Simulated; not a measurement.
# Sr2Zn4, PBE: a self-consistent calculation at fixed positions

Program: an electronic-structure code (development build), plane waves with its own PAW datasets. The cell matches entry 2310343 of the Crystallography Open Database, at 0.987 times its volume per atom.

## Input

Lengths are in Å, energies in eV and positions fractional. Keys for the starting density, mixing and convergence are left out.

```yaml
crystal:
  lattice:
    - [-2.379075, 3.880496, 3.892942]
    - [4.758151, 0.0, 0.0]
    - [2.379075, 3.880496, -3.892942]
  atoms:
    - { symbol: Sr, position: [0.302, 0.052, 0.198] }
    - { symbol: Sr, position: [0.698, 0.948, 0.802] }
    - { symbol: Zn, position: [0.274, 0.335, 0.604] }
    - { symbol: Zn, position: [0.896, 0.335, 0.226] }
    - { symbol: Zn, position: [0.726, 0.665, 0.396] }
    - { symbol: Zn, position: [0.104, 0.665, 0.774] }
kpoints:
  mp_grid: { grid: [4, 5, 4], shift: [0.5, 0.5, 0.5] }
magnetization:
  spin_polarized: false
scf:
  occupations: { method: fermi_dirac }
  lower_state_search: "off"
hamiltonian:
  pseudopotentials: { kind: paw }
  xc: pbe
basis:
  ecutwfc: 420
```

## Result

- Free energy: -20366.0864 eV per cell, -3394.3477 eV per atom (its zero depends on the PAW datasets)
- Energy extrapolated to zero smearing: -20366.0229 eV per cell
- Valence electrons: 68
- k-points at the start of the run: 26
- Spin: not polarised

Electrons near each atom are the smooth valence density's integral over a sphere (radii in Å: Sr 1.40, Zn 1.40). The spheres may overlap, only waves up to 11 Å⁻¹ are summed, and the values aren't ionic charges.

| Atom | Electrons |
|---|---|
| Sr 1 | 8.03 |
| Sr 2 | 8.03 |
| Zn 3 | 11.15 |
| Zn 4 | 11.15 |
| Zn 5 | 11.15 |
| Zn 6 | 11.15 |

Long-wave Fourier components of the smooth valence density, as its integral over the cell times exp(-iG·r), in electrons:

| h k l | d, Å | Re | Im |
|---|---|---|---|
| 0 0 1 | 5.497 | -8.91 | 0.00 |
| 1 0 0 | 5.497 | 8.91 | 0.00 |
| 0 1 0 | 4.060 | -8.11 | 0.00 |
| 1 -1 -1 | 4.060 | -8.09 | 0.00 |
| 1 0 -1 | 3.893 | -8.90 | 0.00 |
| 1 0 1 | 3.881 | 15.7 | 0.00 |
| 1 -1 -2 | 2.809 | 15.7 | 0.00 |
| 2 -1 -1 | 2.809 | -15.7 | 0.00 |
| 0 1 -1 | 2.809 | 15.7 | 0.00 |
| 1 1 0 | 2.809 | -15.7 | 0.00 |
| 0 1 2 | 2.805 | -19.9 | 0.00 |
| 1 1 1 | 2.805 | -19.9 | 0.00 |
| 1 -1 1 | 2.805 | -19.9 | 0.00 |
| 2 -1 0 | 2.805 | -19.9 | 0.00 |

This state isn't known to be the ground state.
